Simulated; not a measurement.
# Cl10SbSi, PBE: a self-consistent calculation at fixed positions

Program: an electronic-structure code (development build), plane waves with its own PAW datasets. The cell is a crystal's, with a point defect. It was generated, and needn't be a real material.

## Input

Lengths are in Å, energies in eV and positions fractional. Keys for the starting density, mixing and convergence are left out.

```yaml
crystal:
  lattice:
    - [3.734103, 6.476259, 0.001477]
    - [-3.734952, 6.476749, 0.003412]
    - [-0.002069, 0.003019, 7.994684]
  atoms:
    - { symbol: Cl, position: [0.340593, 0.32368, 0.547407] }
    - { symbol: Cl, position: [0.655848, 0.674302, 0.038783] }
    - { symbol: Cl, position: [0.3338, 0.333675, 0.968428] }
    - { symbol: Cl, position: [0.661703, 0.665624, 0.463876] }
    - { symbol: Sb, position: [0.330659, 0.342862, 0.253042] }
    - { symbol: Si, position: [0.656165, 0.662322, 0.756005] }
    - { symbol: Cl, position: [0.160911, 0.140838, 0.248365] }
    - { symbol: Cl, position: [0.849663, 0.314926, 0.763144] }
    - { symbol: Cl, position: [0.677023, 0.161972, 0.236855] }
    - { symbol: Cl, position: [0.855726, 0.837716, 0.75554] }
    - { symbol: Cl, position: [0.148185, 0.668092, 0.251458] }
    - { symbol: Cl, position: [0.302963, 0.849598, 0.741515] }
kpoints:
  mp_grid: { grid: [3, 3, 3], shift: [0.5, 0.5, 0.5] }
magnetization:
  spin_polarized: true
scf:
  occupations: { method: cold, width: 0.0345 }
hamiltonian:
  pseudopotentials: { kind: paw }
  xc: pbe
total_charge: -2
basis:
  ecutwfc: 420
```

## Result

- Free energy: -17919.4677 eV per cell, -1493.2890 eV per atom (its zero depends on the PAW datasets)
- Energy extrapolated to zero smearing: -17919.4670 eV per cell
- Valence electrons: 91
- k-points at the start of the run: 14
- Spin: collinear, with every site's spin moment under 0.01 μB

Electrons near each atom are the smooth valence density's integral over a sphere (radii in Å: Cl 1.28, Sb 1.40, Si 1.40). The spheres may overlap, only waves up to 11 Å⁻¹ are summed, and the values aren't ionic charges.

| Atom | Electrons |
|---|---|
| Cl 1 | 6.28 |
| Cl 2 | 6.24 |
| Cl 3 | 6.33 |
| Cl 4 | 6.22 |
| Sb 5 | 13.67 |
| Si 6 | 3.33 |
| Cl 7 | 6.24 |
| Cl 8 | 6.21 |
| Cl 9 | 6.32 |
| Cl 10 | 6.17 |
| Cl 11 | 6.42 |
| Cl 12 | 6.20 |

Long-wave Fourier components of the smooth valence density, as its integral over the cell times exp(-iG·r), in electrons:

| h k l | d, Å | Re | Im |
|---|---|---|---|
| 0 0 1 | 7.995 | 0.91 | -10.1 |
| 1 1 0 | 6.476 | -10.9 | 8.99 |
| 0 1 0 | 6.471 | -11.8 | -8.44 |
| 1 0 0 | 6.470 | -11.3 | -9.60 |
| 1 1 1 | 5.034 | 16.5 | 5.34 |
| 0 1 1 | 5.032 | -15.5 | 4.97 |
| 1 1 -1 | 5.030 | -16.1 | -4.78 |
| 1 0 -1 | 5.030 | 15.8 | -4.43 |
| 1 0 1 | 5.029 | -15.2 | 6.61 |
| 0 1 -1 | 5.028 | 15.5 | -6.05 |
| 0 0 2 | 3.997 | -23.2 | -0.63 |
| 1 2 0 | 3.738 | 20.8 | -2.33 |
| 2 1 0 | 3.738 | 20.8 | 0.63 |
| 1 -1 0 | 3.735 | 20.6 | -0.53 |

This state isn't known to be the ground state.
